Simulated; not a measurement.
# Cl4In2Ag2S2, a composed functional: a self-consistent calculation at fixed positions

Program: an electronic-structure code (development build), plane waves with its own PAW datasets. The cell is a known structure type with other elements put in, at an estimated volume. It was generated, and needn't be a real material.

## Input

Lengths are in Å, energies in eV and positions fractional. Keys for the starting density, mixing and convergence are left out.

```yaml
crystal:
  lattice:
    - [3.914723, 0.0, 0.0]
    - [1.957362, -6.758838, 0.0]
    - [0.0, 0.0, -8.698947]
  atoms:
    - { symbol: Cl, position: [0.34378, 0.31244, 0.43785] }
    - { symbol: Cl, position: [0.65622, 0.68756, 0.93785] }
    - { symbol: Cl, position: [0.65622, 0.68756, 0.56215] }
    - { symbol: Cl, position: [0.34378, 0.31244, 0.06215] }
    - { symbol: In, position: [0.29152, 0.41696, 0.75] }
    - { symbol: In, position: [0.70848, 0.58304, 0.25] }
    - { symbol: Ag, position: [0.0, 0.0, 0.5] }
    - { symbol: Ag, position: [0.0, 0.0, 0.0] }
    - { symbol: S, position: [0.91903, 0.16194, 0.75] }
    - { symbol: S, position: [0.08097, 0.83806, 0.25] }
kpoints:
  mp_grid: { grid: [3, 2, 1], shift: [0, 0, 0] }
magnetization:
  spin_polarized: false
scf:
  occupations: { method: fermi_dirac }
hamiltonian:
  pseudopotentials: { kind: paw }
  xc:
    exchange: pbe
    correlation: pbe
    exx: { coeff: 0.161, omega: 0.158 }
basis:
  ecutwfc: 420
```

## Result

The hybrid ran on the mesh above. Its free energy and density were then corrected to a 5×3×2 mesh, by adding the change that a PBE run showed between the two meshes.

- Free energy: -32515.6082 eV per cell, -3251.5608 eV per atom (its zero depends on the PAW datasets)
- Valence electrons: 104
- k-points at the start of the run: 4
- Spin: not polarised

Electrons near each atom are the smooth valence density's integral over a sphere (radii in Å: Cl 1.28, In 1.40, Ag 1.40, S 1.32). The spheres may overlap, only waves up to 11 Å⁻¹ are summed, and the values aren't ionic charges.

| Atom | Electrons |
|---|---|
| Cl 1 | 6.17 |
| Cl 2 | 6.17 |
| Cl 3 | 6.17 |
| Cl 4 | 6.17 |
| In 5 | 11.11 |
| In 6 | 11.11 |
| Ag 7 | 18.01 |
| Ag 8 | 18.01 |
| S 9 | 5.36 |
| S 10 | 5.36 |

Long-wave Fourier components of the smooth valence density, as its integral over the cell times exp(-iG·r), in electrons:

| h k l | d, Å | Re | Im |
|---|---|---|---|
| 0 1 0 | 6.759 | 11.2 | 0.00 |
| 0 1 1 | 5.337 | 10.4 | 0.00 |
| 0 1 -1 | 5.337 | -10.4 | 0.00 |
| 0 0 2 | 4.349 | 18.1 | 0.00 |
| 1 0 0 | 3.760 | 20.5 | 0.00 |
| 1 1 0 | 3.760 | 20.5 | 0.00 |
| 0 1 2 | 3.658 | 35.0 | 0.00 |
| 0 1 -2 | 3.658 | 35.0 | 0.00 |
| 1 0 1 | 3.452 | 7.50 | 0.00 |
| 1 0 -1 | 3.452 | -7.50 | 0.00 |
| 1 1 1 | 3.452 | -7.50 | 0.00 |
| 1 1 -1 | 3.452 | 7.50 | 0.00 |
| 0 2 0 | 3.379 | 21.0 | 0.00 |
| 0 2 1 | 3.150 | -4.53 | 0.00 |

This state isn't known to be the ground state.
